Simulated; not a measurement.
# In2Br2, PBE: a self-consistent calculation at fixed positions

Program: an electronic-structure code (development build), plane waves with its own PAW datasets. The cell matches entry 9008982 of the Crystallography Open Database, at 0.997 times its volume per atom.

## Input

Lengths are in Å, energies in eV and positions fractional. Keys for the starting density, mixing and convergence are left out.

```yaml
crystal:
  lattice:
    - [4.455246, 0.0, 0.0]
    - [2.227623, -6.188396, 0.0]
    - [0.0, 0.0, -4.724958]
  atoms:
    - { symbol: In, position: [0.386, 0.228, 0.75] }
    - { symbol: In, position: [0.614, 0.772, 0.25] }
    - { symbol: Br, position: [0.16, 0.68, 0.75] }
    - { symbol: Br, position: [0.84, 0.32, 0.25] }
kpoints:
  mp_grid: { grid: [4, 3, 4], shift: [0.0, 0.5, 0.5] }
magnetization:
  spin_polarized: false
scf:
  occupations: { method: fermi_dirac }
  lower_state_search: "off"
hamiltonian:
  pseudopotentials: { kind: paw }
  xc: pbe
basis:
  ecutwfc: 420
```

## Result

- Free energy: -16764.6745 eV per cell, -4191.1686 eV per atom (its zero depends on the PAW datasets)
- Energy extrapolated to zero smearing: -16764.6745 eV per cell
- Valence electrons: 40
- k-points at the start of the run: 14
- Spin: not polarised

Electrons near each atom are the smooth valence density's integral over a sphere (radii in Å: In 1.40, Br 1.40). The spheres may overlap, only waves up to 11 Å⁻¹ are summed, and the values aren't ionic charges.

| Atom | Electrons |
|---|---|
| In 1 | 11.27 |
| In 2 | 11.27 |
| Br 3 | 6.06 |
| Br 4 | 6.06 |

Long-wave Fourier components of the smooth valence density, as its integral over the cell times exp(-iG·r), in electrons:

| h k l | d, Å | Re | Im |
|---|---|---|---|
| 0 1 0 | 6.188 | -1.75 | 0.00 |
| 1 0 0 | 4.192 | -9.54 | 0.00 |
| 1 1 0 | 4.192 | -9.54 | 0.00 |
| 0 1 1 | 3.756 | 10.3 | 0.00 |
| 0 1 -1 | 3.756 | -10.3 | 0.00 |
| 1 0 1 | 3.136 | 15.5 | 0.00 |
| 1 0 -1 | 3.136 | -15.5 | 0.00 |
| 1 1 1 | 3.136 | -15.5 | 0.00 |
| 1 1 -1 | 3.136 | 15.5 | 0.00 |
| 0 2 0 | 3.094 | -18.6 | 0.00 |
| 1 2 0 | 3.027 | 2.41 | 0.00 |
| 1 -1 0 | 3.027 | 2.41 | 0.00 |
| 0 2 1 | 2.588 | 6.86 | 0.00 |
| 0 2 -1 | 2.588 | -6.86 | 0.00 |

This state isn't known to be the ground state.
